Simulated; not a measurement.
# PbFeO3, r2SCANh: a self-consistent calculation at fixed positions

Program: an electronic-structure code (development build), plane waves with its own PAW datasets. The cell is a known structure type with other elements put in, at an estimated volume. It was generated, and needn't be a real material.

## Input

Lengths are in Å, energies in eV and positions fractional. Keys for the starting density, mixing and convergence are left out.

```yaml
crystal:
  lattice:
    - [3.87794849, 0.0, 0.0]
    - [0.0, 3.87794849, 0.0]
    - [0.0, 0.0, 4.12720885]
  atoms:
    - { symbol: Pb, position: [0.0, 0.0, 0.0] }
    - { symbol: Fe, position: [0.5, 0.5, 0.539], spin: 4.0 }
    - { symbol: O, position: [0.5, 0.5, 0.114] }
    - { symbol: O, position: [0.5, 0.0, 0.617] }
    - { symbol: O, position: [0.0, 0.5, 0.617] }
kpoints:
  mp_grid: { grid: [3, 3, 3], shift: [0, 0, 0] }
magnetization:
  spin_polarized: true
scf:
  occupations: { method: methfessel_paxton, width: 0.0318 }
hamiltonian:
  pseudopotentials: { kind: paw }
  xc: r2scanh
basis:
  ecutwfc: 500
```

## Result

The hybrid ran on the mesh above. Its free energy and density were then corrected to a 5×5×4 mesh, by adding the change that an r2SCAN run showed between the two meshes.

- Free energy: -18108.5467 eV per cell, -3621.7093 eV per atom (its zero depends on the PAW datasets)
- Valence electrons: 48
- k-points at the start of the run: 6
- Spin: collinear
- Total spin moment of the cell: about 4.0 μB

Electrons near each atom are the smooth valence density's integral over a sphere (radii in Å: Pb 1.40, Fe 1.40, O 0.95). The spheres may overlap, only waves up to 11 Å⁻¹ are summed, and the values aren't ionic charges. The spin moments are the program's own, from other spheres that don't overlap.

| Atom | Electrons | Spin moment, μB |
|---|---|---|
| Pb 1 | 11.80 | 0.01 |
| Fe 2 | 16.30 | 3.24 |
| O 3 | 5.66 | 0.17 |
| O 4 | 5.69 | 0.05 |
| O 5 | 5.69 | 0.05 |

Long-wave Fourier components of the smooth valence density, as the integral over the cell of the density times exp(-iG·r), in electrons:

| h k l | d, Å | Re | Im |
|---|---|---|---|
| 0 0 1 | 4.127 | -6.63 | 6.58 |
| 0 1 0 | 3.878 | -8.35 | 0.00 |
| 1 0 0 | 3.878 | -8.35 | 0.00 |
| 0 1 1 | 2.826 | 14.2 | 0.22 |
| 0 1 -1 | 2.826 | 14.2 | -0.22 |
| 1 0 1 | 2.826 | 14.2 | 0.22 |
| 1 0 -1 | 2.826 | 14.2 | -0.22 |
| 1 1 0 | 2.742 | 13.1 | 0.00 |
| 1 -1 0 | 2.742 | 13.1 | 0.00 |
| 1 1 1 | 2.284 | 4.30 | -4.95 |
| 1 1 -1 | 2.284 | 4.30 | 4.95 |
| 1 -1 1 | 2.284 | 4.30 | -4.95 |
| 1 -1 -1 | 2.284 | 4.30 | 4.95 |
| 0 0 2 | 2.064 | 13.1 | -13.4 |

This state isn't known to be the ground state. The atoms' spin moments are those before the correction to the finer mesh. A hybrid can settle in a wrong state on a partly filled d or f shell, so these values are doubtful.
